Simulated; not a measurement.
# Ca2Ti2N4, a composed functional: a self-consistent calculation at fixed positions

Program: an electronic-structure code (development build), plane waves with its own PAW datasets. The cell is strained, with displaced atoms. It was generated, and needn't be a real material.

## Input

Lengths are in Å, energies in eV and positions fractional. Keys for the starting density, mixing and convergence are left out.

```yaml
crystal:
  lattice:
    - [3.969796, 0.00036, -0.001618]
    - [0.00033, 3.639817, 0.000676]
    - [-0.0031, 0.001411, 7.602246]
  atoms:
    - { symbol: Ca, position: [0.259477, 0.757343, 0.869135] }
    - { symbol: Ca, position: [0.764192, 0.290775, 0.144823] }
    - { symbol: Ti, position: [0.255675, 0.79613, 0.427816] }
    - { symbol: Ti, position: [0.768922, 0.234716, 0.574881] }
    - { symbol: "N", position: [0.247853, 0.275042, 0.535148] }
    - { symbol: "N", position: [0.75896, 0.741644, 0.445309] }
    - { symbol: "N", position: [0.273479, 0.784993, 0.153328] }
    - { symbol: "N", position: [0.777145, 0.269515, 0.840125] }
kpoints:
  mp_grid: { grid: [5, 5, 3], shift: [0.5, 0.0, 0.5] }
magnetization:
  spin_polarized: false
scf:
  occupations: { method: fermi_dirac }
  lower_state_search: "off"
hamiltonian:
  pseudopotentials: { kind: paw }
  xc: { exchange: r2scan, correlation: pbesol }
basis:
  ecutwfc: 500
```

## Result

- Free energy: -10221.8060 eV per cell, -1277.7258 eV per atom (its zero depends on the PAW datasets)
- Energy extrapolated to zero smearing: -10221.8019 eV per cell
- Valence electrons: 64
- k-points at the start of the run: 38
- Spin: not polarised

Electrons near each atom are the smooth valence density's integral over a sphere (radii in Å: Ca 1.40, Ti 1.40, N 1.02). The spheres may overlap, only waves up to 11 Å⁻¹ are summed, and the values aren't ionic charges.

| Atom | Electrons |
|---|---|
| Ca 1 | 8.58 |
| Ca 2 | 8.50 |
| Ti 3 | 11.77 |
| Ti 4 | 11.65 |
| N 5 | 5.11 |
| N 6 | 5.06 |
| N 7 | 4.79 |
| N 8 | 4.78 |

Long-wave Fourier components of the smooth valence density, as its integral over the cell times exp(-iG·r), in electrons:

| h k l | d, Å | Re | Im |
|---|---|---|---|
| 0 0 1 | 7.602 | -11.7 | -0.80 |
| 1 0 0 | 3.970 | 1.33 | -0.11 |
| 0 0 2 | 3.801 | 11.6 | 0.73 |
| 0 1 0 | 3.640 | 1.38 | -0.11 |
| 1 0 -1 | 3.520 | 1.21 | -1.19 |
| 1 0 1 | 3.518 | -2.71 | 0.49 |
| 0 1 1 | 3.283 | 3.66 | 0.56 |
| 0 1 -1 | 3.283 | -8.50 | 1.29 |
| 1 0 -2 | 2.747 | -11.2 | -1.23 |
| 1 0 2 | 2.744 | 11.9 | -2.34 |
| 1 1 0 | 2.683 | 22.3 | -6.13 |
| 1 -1 0 | 2.683 | -22.9 | -0.92 |
| 0 1 2 | 2.629 | -16.3 | 2.28 |
| 0 1 -2 | 2.628 | 18.8 | -0.83 |

This state isn't known to be the ground state.
